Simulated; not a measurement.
# SnSe4Cu2Zn, PBE: a self-consistent calculation at fixed positions

Program: an electronic-structure code (development build), plane waves with its own PAW datasets. The cell is strained, with displaced atoms. It was generated, and needn't be a real material.

## Input

Lengths are in Å, energies in eV and positions fractional. Keys for the starting density, mixing and convergence are left out.

```yaml
crystal:
  lattice:
    - [-0.002616, 5.671498, 0.000267]
    - [5.669474, -0.002616, 0.00758]
    - [2.825875, 2.834175, -5.646727]
  atoms:
    - { symbol: Sn, position: [0.508557, 0.497868, 0.960102] }
    - { symbol: Se, position: [0.656799, 0.61842, 0.270539] }
    - { symbol: Se, position: [0.371301, 0.905467, 0.71776] }
    - { symbol: Se, position: [0.147034, 0.117049, 0.260446] }
    - { symbol: Se, position: [0.929483, 0.384385, 0.726518] }
    - { symbol: Cu, position: [0.730332, 0.249201, 0.486625] }
    - { symbol: Cu, position: [0.260339, 0.753222, 0.497753] }
    - { symbol: Zn, position: [0.012287, 0.020347, 0.989622] }
kpoints:
  mp_grid: { grid: [4, 4, 3], shift: [0.0, 0.5, 0.0] }
magnetization:
  spin_polarized: false
scf:
  occupations: { method: fermi_dirac }
  lower_state_search: "off"
hamiltonian:
  pseudopotentials: { kind: paw }
  xc: pbe
basis:
  ecutwfc: 420
```

## Result

- Free energy: -44472.1241 eV per cell, -5559.0155 eV per atom (its zero depends on the PAW datasets)
- Energy extrapolated to zero smearing: -44472.1119 eV per cell
- Valence electrons: 128
- k-points at the start of the run: 24
- Spin: not polarised

Electrons near each atom are the smooth valence density's integral over a sphere (radii in Å: Sn 1.40, Se 1.40, Cu 1.40, Zn 1.40). The spheres may overlap, only waves up to 11 Å⁻¹ are summed, and the values aren't ionic charges.

| Atom | Electrons |
|---|---|
| Sn 1 | 12.26 |
| Se 2 | 15.15 |
| Se 3 | 15.23 |
| Se 4 | 15.17 |
| Se 5 | 15.20 |
| Cu 6 | 18.73 |
| Cu 7 | 18.78 |
| Zn 8 | 11.35 |

Long-wave Fourier components of the smooth valence density, as its integral over the cell times exp(-iG·r), in electrons:

| h k l | d, Å | Re | Im |
|---|---|---|---|
| 0 0 1 | 5.651 | -20.7 | 1.47 |
| 0 1 0 | 5.073 | 0.74 | -2.79 |
| 1 0 0 | 5.069 | -0.39 | -3.83 |
| 1 0 1 | 5.069 | 8.71 | 0.72 |
| 0 1 1 | 5.062 | -0.63 | -3.52 |
| 1 -1 0 | 4.011 | -12.7 | -5.94 |
| 1 1 1 | 4.008 | -12.6 | 1.26 |
| 1 -1 1 | 3.274 | 43.3 | -38.6 |
| 1 1 0 | 3.272 | 38.1 | -46.2 |
| 1 -1 -1 | 3.268 | 54.5 | 41.5 |
| 1 1 2 | 3.266 | 51.7 | 50.9 |
| 0 1 -1 | 3.142 | -0.34 | -1.08 |
| 1 0 -1 | 3.138 | -0.72 | -0.30 |
| 1 0 2 | 3.138 | -10.1 | -1.70 |

This state isn't known to be the ground state.
